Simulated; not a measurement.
# Ca3Li3Pb3, a composed functional: a self-consistent calculation at fixed positions

Program: an electronic-structure code (development build), plane waves with its own PAW datasets. The cell is strained, with displaced atoms. It was generated, and needn't be a real material.

## Input

Lengths are in Å, energies in eV and positions fractional. Keys for the starting density, mixing and convergence are left out.

```yaml
crystal:
  lattice:
    - [2.429023, 4.359402, -0.04247]
    - [-2.616878, 4.467861, 0.01242]
    - [-0.122286, -0.038652, 11.202068]
  atoms:
    - { symbol: Ca, position: [0.002639, 0.923853, 0.332619] }
    - { symbol: Ca, position: [0.930092, 0.006254, 0.655189] }
    - { symbol: Ca, position: [0.057494, 0.960077, 0.02379] }
    - { symbol: Li, position: [0.706074, 0.63822, 0.190918] }
    - { symbol: Li, position: [0.72068, 0.632595, 0.799269] }
    - { symbol: Li, position: [0.331047, 0.339355, 0.508811] }
    - { symbol: Pb, position: [0.35542, 0.285391, 0.151722] }
    - { symbol: Pb, position: [0.337373, 0.321355, 0.856059] }
    - { symbol: Pb, position: [0.633209, 0.655339, 0.493642] }
kpoints:
  mp_grid: { grid: [4, 4, 2], shift: [0.0, 0.0, 0.0] }
magnetization:
  spin_polarized: false
scf:
  occupations: { method: fermi_dirac }
  lower_state_search: "off"
hamiltonian:
  pseudopotentials: { kind: paw }
  xc: { exchange: r2scan, correlation: pbe }
basis:
  ecutwfc: 500
```

## Result

- Free energy: -41842.2061 eV per cell, -4649.1340 eV per atom (its zero depends on the PAW datasets)
- Energy extrapolated to zero smearing: -41842.1549 eV per cell
- Valence electrons: 81
- k-points at the start of the run: 20
- Spin: not polarised

Electrons near each atom are the smooth valence density's integral over a sphere (radii in Å: Ca 1.40, Li 1.40, Pb 1.40). The spheres may overlap, only waves up to 11 Å⁻¹ are summed, and the values aren't ionic charges.

| Atom | Electrons |
|---|---|
| Ca 1 | 8.35 |
| Ca 2 | 8.32 |
| Ca 3 | 8.36 |
| Li 4 | 2.60 |
| Li 5 | 2.56 |
| Li 6 | 2.60 |
| Pb 7 | 12.14 |
| Pb 8 | 12.07 |
| Pb 9 | 12.15 |

Long-wave Fourier components of the smooth valence density, as its integral over the cell times exp(-iG·r), in electrons:

| h k l | d, Å | Re | Im |
|---|---|---|---|
| 0 0 1 | 11.200 | 1.03 | -2.50 |
| 0 0 2 | 5.600 | 4.29 | -2.18 |
| 0 1 0 | 4.460 | 3.85 | -4.46 |
| 1 1 0 | 4.410 | 1.92 | 10.1 |
| 1 0 0 | 4.298 | -0.28 | -6.26 |
| 0 1 1 | 4.166 | 4.44 | -18.4 |
| 0 1 -1 | 4.122 | -1.23 | -14.0 |
| 1 1 -1 | 4.114 | -3.73 | 12.6 |
| 1 1 1 | 4.093 | -4.63 | 12.0 |
| 1 0 -1 | 4.043 | 2.47 | -17.1 |
| 1 0 1 | 3.983 | -2.13 | -17.9 |
| 0 0 3 | 3.733 | -13.5 | -1.15 |
| 0 1 2 | 3.516 | -4.98 | 3.21 |
| 1 1 -2 | 3.478 | 3.07 | -9.35 |

This state isn't known to be the ground state.
